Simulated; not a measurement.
# Pb3Th, a composed functional: a self-consistent calculation at fixed positions

Program: an electronic-structure code (development build), plane waves with its own PAW datasets. The cell is strained, with displaced atoms. It was generated, and needn't be a real material.

## Input

Lengths are in Å, energies in eV and positions fractional. Keys for the starting density, mixing and convergence are left out.

```yaml
crystal:
  lattice:
    - [4.909096, -0.061307, -0.066171]
    - [-0.061307, 4.777943, -0.037665]
    - [-0.066171, -0.037665, 4.799929]
  atoms:
    - { symbol: Pb, position: [0.977714, 0.493192, 0.471716] }
    - { symbol: Pb, position: [0.435349, 0.981443, 0.505719] }
    - { symbol: Pb, position: [0.459281, 0.493826, 0.030688] }
    - { symbol: Th, position: [0.055917, 0.035971, 0.006288] }
kpoints:
  mp_grid: { grid: [4, 4, 4], shift: [0.5, 0.0, 0.5] }
magnetization:
  spin_polarized: false
scf:
  occupations: { method: fermi_dirac }
  lower_state_search: "off"
hamiltonian:
  pseudopotentials: { kind: paw }
  xc: { exchange: { rpbe: 0.16, slater: 0.84 }, correlation: pbe }
basis:
  ecutwfc: 420
```

## Result

- Free energy: -47560.4622 eV per cell, -11890.1156 eV per atom (its zero depends on the PAW datasets)
- Energy extrapolated to zero smearing: -47560.3956 eV per cell
- Valence electrons: 54
- k-points at the start of the run: 32
- Spin: not polarised

Electrons near each atom are the smooth valence density's integral over a sphere (radii in Å: Pb 1.40, Th 1.40). The spheres may overlap, only waves up to 11 Å⁻¹ are summed, and the values aren't ionic charges.

| Atom | Electrons |
|---|---|
| Pb 1 | 12.12 |
| Pb 2 | 12.14 |
| Pb 3 | 12.15 |
| Th 4 | 8.61 |

Long-wave Fourier components of the smooth valence density, as its integral over the cell times exp(-iG·r), in electrons:

| h k l | d, Å | Re | Im |
|---|---|---|---|
| 1 0 0 | 4.907 | -2.59 | -8.13 |
| 0 0 1 | 4.798 | -3.29 | -3.84 |
| 0 1 0 | 4.776 | -3.54 | -1.31 |
| 1 0 -1 | 3.479 | -3.91 | -1.30 |
| 1 -1 0 | 3.467 | -3.53 | -2.11 |
| 0 1 -1 | 3.413 | -3.53 | -5.24 |
| 1 0 1 | 3.384 | -4.27 | -2.02 |
| 1 1 0 | 3.379 | -3.67 | -5.93 |
| 0 1 1 | 3.358 | -3.99 | 1.16 |
| 1 -1 -1 | 2.821 | 23.2 | 4.15 |
| 1 1 -1 | 2.803 | 21.6 | 5.24 |
| 1 -1 1 | 2.800 | 23.4 | 3.22 |
| 1 1 1 | 2.724 | 21.2 | 4.39 |
| 2 0 0 | 2.453 | 16.4 | 7.21 |

This state isn't known to be the ground state.
